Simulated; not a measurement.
# RhF3, PBE +U: a self-consistent calculation at fixed positions

Program: an electronic-structure code (development build), plane waves with its own PAW datasets. The cell is a known structure type with other elements put in, at an estimated volume. It was generated, and needn't be a real material.

## Input

Lengths are in Å, energies in eV and positions fractional. Keys for the starting density, mixing and convergence are left out.

```yaml
crystal:
  lattice:
    - [3.88178569, 0.0, 0.0]
    - [0.0, 3.88178569, 0.0]
    - [0.0, 0.0, 3.88178569]
  atoms:
    - { symbol: Rh, position: [0.0, 0.0, 0.0], spin: 4.0 }
    - { symbol: F, position: [0.5, 0.0, 0.0] }
    - { symbol: F, position: [0.0, 0.5, 0.0] }
    - { symbol: F, position: [0.0, 0.0, 0.5] }
kpoints:
  mp_grid: { grid: [5, 5, 5], shift: [0.5, 0.5, 0.5] }
magnetization:
  spin_polarized: true
scf:
  occupations: { method: gaussian, width: 0.0715 }
hamiltonian:
  pseudopotentials: { kind: paw }
  xc: pbe
  hubbard:
    projectors: all-electron-ortho-atomic
    sites: [{ species: Rh, l: d, u_eff: 2.56 }]
basis:
  ecutwfc: 420
```

## Result

- Free energy: -8823.5772 eV per cell, -2205.8943 eV per atom (its zero depends on the PAW datasets)
- Energy extrapolated to zero smearing: -8823.5772 eV per cell
- Valence electrons: 38
- k-points at the start of the run: 10
- Spin: collinear, with every site's spin moment under 0.01 μB

Electrons near each atom are the smooth valence density's integral over a sphere (radii in Å: Rh 1.40, F 0.96). The spheres may overlap, only waves up to 11 Å⁻¹ are summed, and the values aren't ionic charges.

| Atom | Electrons |
|---|---|
| Rh 1 | 16.75 |
| F 2 | 6.77 |
| F 3 | 6.77 |
| F 4 | 6.77 |

Eigenvalues of the Hubbard occupation matrices (spin up; spin down):

- Rh 1 4d: 0.29 0.29 0.99 0.99 0.99; 0.29 0.29 0.99 0.99 0.99

Long-wave Fourier components of the smooth valence density, as the integral over the cell of the density times exp(-iG·r), in electrons:

| h k l | d, Å | Re | Im |
|---|---|---|---|
| 0 0 1 | 3.882 | 18.4 | 0.00 |
| 0 1 0 | 3.882 | 18.4 | 0.00 |
| 1 0 0 | 3.882 | 18.4 | 0.00 |
| 0 1 1 | 2.745 | 4.50 | 0.00 |
| 0 1 -1 | 2.745 | 4.50 | 0.00 |
| 1 0 1 | 2.745 | 4.50 | 0.00 |
| 1 0 -1 | 2.745 | 4.50 | 0.00 |
| 1 1 0 | 2.745 | 4.50 | 0.00 |
| 1 -1 0 | 2.745 | 4.50 | 0.00 |
| 1 1 1 | 2.241 | -5.45 | 0.00 |
| 1 1 -1 | 2.241 | -5.45 | 0.00 |
| 1 -1 1 | 2.241 | -5.45 | 0.00 |
| 1 -1 -1 | 2.241 | -5.45 | 0.00 |
| 0 0 2 | 1.941 | 17.9 | 0.00 |

This state isn't known to be the ground state.
